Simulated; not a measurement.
# CrNbF6, PBEsol: a self-consistent calculation at fixed positions

Program: an electronic-structure code (development build), plane waves with its own PAW datasets. The cell is a known structure type with other elements put in, at an estimated volume. It was generated, and needn't be a real material.

## Input

Lengths are in Å, energies in eV and positions fractional. Keys for the starting density, mixing and convergence are left out.

```yaml
crystal:
  lattice:
    - [5.39119, 0.0, 0.0]
    - [-2.695595, 4.668911, 0.0]
    - [0.0, -3.112604, 4.805187]
  atoms:
    - { symbol: Cr, position: [0.5, 0.0, 0.5], spin: 3, spin_axis: [1.0, 0.0, 0.0] }
    - { symbol: Nb, position: [0.0, 0.0, 0.0], spin: 1, spin_axis: [-0.5, 0.86602, 0.0] }
    - { symbol: F, position: [0.3427, 0.4819, 0.2427] }
    - { symbol: F, position: [0.7608, 0.1035, 0.2427] }
    - { symbol: F, position: [0.1392, 0.9, 0.2427] }
    - { symbol: F, position: [0.6573, 0.5181, 0.7573] }
    - { symbol: F, position: [0.2392, 0.8965, 0.7573] }
    - { symbol: F, position: [0.8608, 0.1, 0.7573] }
kpoints:
  mp_grid: { grid: [4, 5, 4], shift: [0.0, 0.0, 0.0] }
magnetization:
  noncollinear: true
  spin_orbit: false
scf:
  occupations: { method: gaussian, width: 0.0656 }
hamiltonian:
  pseudopotentials: { kind: paw }
  xc: pbesol
basis:
  ecutwfc: 420
```

## Result

- Free energy: -12651.6749 eV per cell, -1581.4594 eV per atom (its zero depends on the PAW datasets)
- Energy extrapolated to zero smearing: -12651.6702 eV per cell
- Valence electrons: 69
- k-points at the start of the run: 42
- Spin: spinor wavefunctions
- Total spin moment of the cell: about (5.0, 0.3, 0.0) μB

Electrons near each atom are the smooth valence density's integral over a sphere (radii in Å: Cr 1.40, Nb 1.40, F 0.96). The spheres may overlap, only waves up to 11 Å⁻¹ are summed, and the values aren't ionic charges. The spin moments are the program's own, under a smooth weight round each atom that overlaps its neighbours', so an atom can show some of a neighbour's spin and they needn't add up to the total.

| Atom | Electrons | Spin moment (x, y, z), μB |
|---|---|---|
| Cr 1 | 13.13 | 3.40, 0.22, 0.00 |
| Nb 2 | 11.91 | 0.68, 0.04, 0.00 |
| F 3 | 6.73 | 0.19, 0.01, 0.00 |
| F 4 | 6.73 | 0.19, 0.01, 0.00 |
| F 5 | 6.73 | 0.19, 0.01, 0.00 |
| F 6 | 6.73 | 0.19, 0.01, 0.00 |
| F 7 | 6.73 | 0.19, 0.01, 0.00 |
| F 8 | 6.73 | 0.19, 0.01, 0.00 |

Long-wave Fourier components of the smooth valence density, as the integral over the cell of the density times exp(-iG·r), in electrons:

| h k l | d, Å | Re | Im |
|---|---|---|---|
| 0 0 1 | 4.805 | -0.29 | 0.00 |
| 0 1 -1 | 4.442 | -0.17 | 0.00 |
| 1 0 0 | 4.442 | -0.17 | 0.00 |
| 1 -1 0 | 4.442 | -0.17 | 0.00 |
| 0 1 0 | 3.919 | 26.4 | 0.00 |
| 1 0 -1 | 3.919 | 26.4 | 0.00 |
| 1 -1 1 | 3.919 | 26.4 | 0.00 |
| 0 1 -2 | 2.853 | 9.05 | 0.00 |
| 1 0 1 | 2.853 | 9.05 | 0.00 |
| 1 -1 -1 | 2.853 | 9.04 | 0.00 |
| 2 -1 0 | 2.696 | 1.26 | 0.00 |
| 1 1 -1 | 2.696 | 1.26 | 0.00 |
| 1 -2 1 | 2.696 | 1.26 | 0.00 |
| 0 1 1 | 2.453 | -3.87 | 0.00 |

This state isn't known to be the ground state.
